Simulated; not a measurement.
# As2Hf6, r2SCAN: a self-consistent calculation at fixed positions

Program: an electronic-structure code (development build), plane waves with its own PAW datasets. The cell is a known structure type with other elements put in, at an estimated volume. It was generated, and needn't be a real material.

## Input

Lengths are in Å, energies in eV and positions fractional. Keys for the starting density, mixing and convergence are left out.

```yaml
crystal:
  lattice:
    - [5.4248, 0.0, 0.0]
    - [0.0, 5.4248, 0.0]
    - [0.0, 0.0, 5.4248]
  atoms:
    - { symbol: As, position: [0.0, 0.0, 0.0] }
    - { symbol: As, position: [0.5, 0.5, 0.5] }
    - { symbol: Hf, position: [0.0, 0.5, 0.25] }
    - { symbol: Hf, position: [0.0, 0.5, 0.75] }
    - { symbol: Hf, position: [0.25, 0.0, 0.5] }
    - { symbol: Hf, position: [0.75, 0.0, 0.5] }
    - { symbol: Hf, position: [0.5, 0.75, 0.0] }
    - { symbol: Hf, position: [0.5, 0.25, 0.0] }
kpoints:
  mp_grid: { grid: [4, 4, 4], shift: [0.5, 0.5, 0.5] }
magnetization:
  spin_polarized: false
scf:
  occupations: { method: fermi_dirac }
  lower_state_search: "off"
hamiltonian:
  pseudopotentials: { kind: paw }
  xc: r2scan
basis:
  ecutwfc: 500
```

## Result

- Free energy: -104129.8720 eV per cell, -13016.2340 eV per atom (its zero depends on the PAW datasets)
- Energy extrapolated to zero smearing: -104129.7043 eV per cell
- Valence electrons: 186
- k-points at the start of the run: 4
- Spin: not polarised

Electrons near each atom are the smooth valence density's integral over a sphere (radii in Å: As 1.40, Hf 1.40). The spheres may overlap, only waves up to 11 Å⁻¹ are summed, and the values aren't ionic charges.

| Atom | Electrons |
|---|---|
| As 1 | 14.18 |
| As 2 | 14.18 |
| Hf 3 | 24.11 |
| Hf 4 | 24.11 |
| Hf 5 | 24.11 |
| Hf 6 | 24.11 |
| Hf 7 | 24.11 |
| Hf 8 | 24.11 |

Long-wave Fourier components of the smooth valence density, as the integral over the cell of the density times exp(-iG·r), in electrons:

| h k l | d, Å | Re | Im |
|---|---|---|---|
| 0 1 1 | 3.836 | -17.0 | 0.00 |
| 0 1 -1 | 3.836 | -17.0 | 0.00 |
| 1 0 1 | 3.836 | -17.0 | 0.00 |
| 1 0 -1 | 3.836 | -17.0 | 0.00 |
| 1 1 0 | 3.836 | -17.0 | 0.00 |
| 1 -1 0 | 3.836 | -17.0 | 0.00 |
| 0 0 2 | 2.712 | 51.5 | 0.00 |
| 0 2 0 | 2.712 | 51.5 | 0.00 |
| 2 0 0 | 2.712 | 51.5 | 0.00 |
| 0 1 2 | 2.426 | 58.8 | 0.00 |
| 0 1 -2 | 2.426 | 58.8 | 0.00 |
| 0 2 1 | 2.426 | -58.8 | 0.00 |
| 0 2 -1 | 2.426 | -58.8 | 0.00 |
| 1 0 2 | 2.426 | -58.8 | 0.00 |

This state isn't known to be the ground state.
